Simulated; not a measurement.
# Li4Ga4S8, RPBE: a self-consistent calculation at fixed positions

Program: an electronic-structure code (development build), plane waves with its own PAW datasets. The cell is a known structure type with other elements put in, at an estimated volume, with no exact symmetry. It was generated, and needn't be a real material.

## Input

Lengths are in Å, energies in eV and positions fractional. Keys for the starting density, mixing and convergence are left out.

```yaml
crystal:
  lattice:
    - [6.42883337, -0.03668436, 0.05567091]
    - [-0.04429898, 7.69034513, 0.04174428]
    - [0.05327161, 0.03307947, 6.12745878]
  atoms:
    - { symbol: Li, position: [0.419633, 0.129932, 0.112825] }
    - { symbol: Li, position: [0.594076, 0.858126, 0.62668] }
    - { symbol: Li, position: [0.0915, 0.63446, 0.625752] }
    - { symbol: Li, position: [0.908791, 0.352537, 0.126575] }
    - { symbol: Ga, position: [0.076812, 0.124472, 0.606156] }
    - { symbol: Ga, position: [0.92394, 0.876047, 0.133179] }
    - { symbol: Ga, position: [0.434151, 0.628973, 0.123079] }
    - { symbol: Ga, position: [0.579761, 0.363283, 0.626059] }
    - { symbol: S, position: [0.096008, 0.637966, 0.995359] }
    - { symbol: S, position: [0.911504, 0.353722, 0.515178] }
    - { symbol: S, position: [0.405114, 0.13009, 0.511758] }
    - { symbol: S, position: [0.589979, 0.865205, 0.004772] }
    - { symbol: S, position: [0.066605, 0.126301, 0.995945] }
    - { symbol: S, position: [0.939134, 0.884625, 0.498263] }
    - { symbol: S, position: [0.440242, 0.620042, 0.491616] }
    - { symbol: S, position: [0.575385, 0.38636, 0.004131] }
kpoints:
  mp_grid: { grid: [3, 3, 3], shift: [0.5, 0.0, 0.5] }
magnetization:
  spin_polarized: false
scf:
  occupations: { method: fermi_dirac }
  lower_state_search: "off"
hamiltonian:
  pseudopotentials: { kind: paw }
  xc: rpbe
basis:
  ecutwfc: 420
```

## Result

- Free energy: -23235.7676 eV per cell, -1452.2355 eV per atom (its zero depends on the PAW datasets)
- Energy extrapolated to zero smearing: -23235.7676 eV per cell
- Valence electrons: 112
- k-points at the start of the run: 14
- Spin: not polarised

Electrons near each atom are the smooth valence density's integral over a sphere (radii in Å: Li 1.40, Ga 1.40, S 1.32). The spheres may overlap, only waves up to 11 Å⁻¹ are summed, and the values aren't ionic charges.

| Atom | Electrons |
|---|---|
| Li 1 | 3.02 |
| Li 2 | 3.12 |
| Li 3 | 3.07 |
| Li 4 | 3.15 |
| Ga 5 | 12.66 |
| Ga 6 | 12.37 |
| Ga 7 | 12.51 |
| Ga 8 | 12.37 |
| S 9 | 5.43 |
| S 10 | 5.56 |
| S 11 | 5.52 |
| S 12 | 5.52 |
| S 13 | 5.47 |
| S 14 | 5.57 |
| S 15 | 5.48 |
| S 16 | 5.51 |

Long-wave Fourier components of the smooth valence density, as the integral over the cell of the density times exp(-iG·r), in electrons:

| h k l | d, Å | Re | Im |
|---|---|---|---|
| 0 1 0 | 7.690 | 1.37 | -0.60 |
| 1 0 0 | 6.428 | -0.14 | 0.97 |
| 0 0 1 | 6.127 | -0.92 | -0.61 |
| 1 -1 0 | 4.960 | 23.8 | 0.31 |
| 1 1 0 | 4.904 | 24.6 | -1.50 |
| 0 1 1 | 4.817 | 16.0 | 18.1 |
| 0 1 -1 | 4.766 | -19.1 | 19.6 |
| 1 0 1 | 4.474 | -1.38 | 0.28 |
| 1 0 -1 | 4.397 | -2.02 | 1.12 |
| 1 -1 1 | 3.867 | 7.31 | 5.59 |
| 1 1 1 | 3.867 | 5.55 | 6.70 |
| 0 2 0 | 3.845 | -4.37 | -0.36 |
| 1 -1 -1 | 3.843 | -8.77 | 10.5 |
| 1 1 -1 | 3.791 | -6.40 | 8.47 |

This state isn't known to be the ground state.
